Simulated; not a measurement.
# Pb4Pd2, PBE: a self-consistent calculation at fixed positions

Program: an electronic-structure code (development build), plane waves with its own PAW datasets. The cell is strained, with displaced atoms. It was generated, and needn't be a real material.

## Input

Lengths are in Å, energies in eV and positions fractional. Keys for the starting density, mixing and convergence are left out.

```yaml
crystal:
  lattice:
    - [-3.518957, 3.539991, 2.95746]
    - [3.533314, -3.531696, 2.964578]
    - [3.447417, 3.460156, -2.94772]
  atoms:
    - { symbol: Pb, position: [0.68079, 0.168822, 0.828947] }
    - { symbol: Pb, position: [0.151148, 0.348018, 0.487555] }
    - { symbol: Pb, position: [0.325372, 0.843057, 0.172398] }
    - { symbol: Pb, position: [0.828137, 0.629316, 0.498622] }
    - { symbol: Pd, position: [0.268295, 0.233265, 0.995767] }
    - { symbol: Pd, position: [0.766207, 0.754069, 0.008414] }
kpoints:
  mp_grid: { grid: [4, 4, 4], shift: [0.0, 0.0, 0.0] }
magnetization:
  spin_polarized: false
scf:
  occupations: { method: fermi_dirac }
  lower_state_search: "off"
hamiltonian:
  pseudopotentials: { kind: paw }
  xc: pbe
basis:
  ecutwfc: 420
```

## Result

- Free energy: -61572.4395 eV per cell, -10262.0732 eV per atom (its zero depends on the PAW datasets)
- Energy extrapolated to zero smearing: -61572.3945 eV per cell
- Valence electrons: 92
- k-points at the start of the run: 36
- Spin: not polarised

Electrons near each atom are the smooth valence density's integral over a sphere (radii in Å: Pb 1.40, Pd 1.40). The spheres may overlap, only waves up to 11 Å⁻¹ are summed, and the values aren't ionic charges.

| Atom | Electrons |
|---|---|
| Pb 1 | 12.00 |
| Pb 2 | 12.00 |
| Pb 3 | 12.01 |
| Pb 4 | 12.02 |
| Pd 5 | 17.22 |
| Pd 6 | 17.22 |

Long-wave Fourier components of the smooth valence density, as the integral over the cell of the density times exp(-iG·r), in electrons:

| h k l | d, Å | Re | Im |
|---|---|---|---|
| 1 -1 0 | 4.994 | 15.5 | -4.93 |
| 0 0 1 | 4.892 | 19.0 | -1.37 |
| 1 0 0 | 4.527 | 1.61 | 0.90 |
| 0 1 0 | 4.527 | -0.38 | -1.24 |
| 0 1 -1 | 4.514 | 3.91 | 0.76 |
| 1 0 -1 | 4.505 | 0.42 | -0.28 |
| 1 -1 1 | 3.499 | 11.2 | -4.51 |
| 1 -1 -1 | 3.490 | 12.8 | -3.33 |
| 1 1 -1 | 2.961 | 6.10 | 1.86 |
| 2 -1 0 | 2.784 | 16.5 | 1.20 |
| 1 -2 0 | 2.784 | -18.1 | -0.02 |
| 1 -2 1 | 2.784 | 20.6 | -0.58 |
| 2 -1 -1 | 2.777 | -24.9 | 0.41 |
| 1 0 1 | 2.754 | -20.4 | -0.58 |

This state isn't known to be the ground state.
